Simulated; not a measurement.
# SH, r2SCAN: a self-consistent calculation at fixed positions

Program: an electronic-structure code (development build), plane waves with its own PAW datasets. The system is an isolated atom, molecule or cluster in a periodic box.

## Input

Lengths are in Å, energies in eV and positions fractional. Keys for the starting density, mixing and convergence are left out.

```yaml
crystal:
  lattice:
    - [10.769731, 0.0, 0.0]
    - [0.0, 10.696522, 0.0]
    - [0.0, 0.0, 9.72733]
  atoms:
    - { symbol: S, position: [0.449424639, 0.537762031, 0.49975747], spin: 1.0 }
    - { symbol: H, position: [0.550575361, 0.462237969, 0.50024253], spin: 0.0 }
kpoints:
  mp_grid: { grid: [1, 1, 1], shift: [0.0, 0.0, 0.0] }
magnetization:
  spin_polarized: true
scf:
  occupations: { method: fermi_dirac }
hamiltonian:
  pseudopotentials: { kind: paw }
  xc: r2scan
basis:
  ecutwfc: 500
```

## Result

- Free energy: -920.3153 eV per cell, -460.1577 eV per atom (its zero depends on the PAW datasets)
- Energy extrapolated to zero smearing: -920.3137 eV per cell
- Valence electrons: 7
- k-points at the start of the run: 1
- Spin: collinear
- Total spin moment of the cell: about 1.0 μB

Electrons near each atom are the smooth valence density's integral over a sphere (radii in Å: S 1.32, H 0.66). The spheres may overlap, only waves up to 11 Å⁻¹ are summed, and the values aren't ionic charges. The spin moments are the program's own, from other spheres that don't overlap.

| Atom | Electrons | Spin moment, μB |
|---|---|---|
| S 1 | 5.16 | 0.13 |
| H 2 | 0.75 | -0.01 |

Long-wave Fourier components of the smooth valence density, as its integral over the cell times exp(-iG·r), in electrons:

| h k l | d, Å | Re | Im |
|---|---|---|---|
| 1 0 0 | 10.770 | -6.23 | -1.51 |
| 0 1 0 | 10.697 | -6.34 | 1.13 |
| 0 0 1 | 9.727 | -6.49 | -0.01 |
| 1 1 0 | 7.589 | 6.02 | 0.35 |
| 1 -1 0 | 7.589 | 5.27 | 2.38 |
| 1 0 1 | 7.219 | 5.77 | 1.39 |
| 1 0 -1 | 7.219 | 5.81 | 1.39 |
| 0 1 1 | 7.197 | 5.87 | -1.03 |
| 0 1 -1 | 7.197 | 5.91 | -1.05 |
| 1 1 1 | 5.984 | -5.56 | -0.33 |
| 1 1 -1 | 5.984 | -5.64 | -0.32 |
| 1 -1 1 | 5.984 | -4.90 | -2.19 |
| 1 -1 -1 | 5.984 | -4.90 | -2.18 |
| 2 0 0 | 5.385 | 4.36 | 2.28 |

This state isn't known to be the ground state.
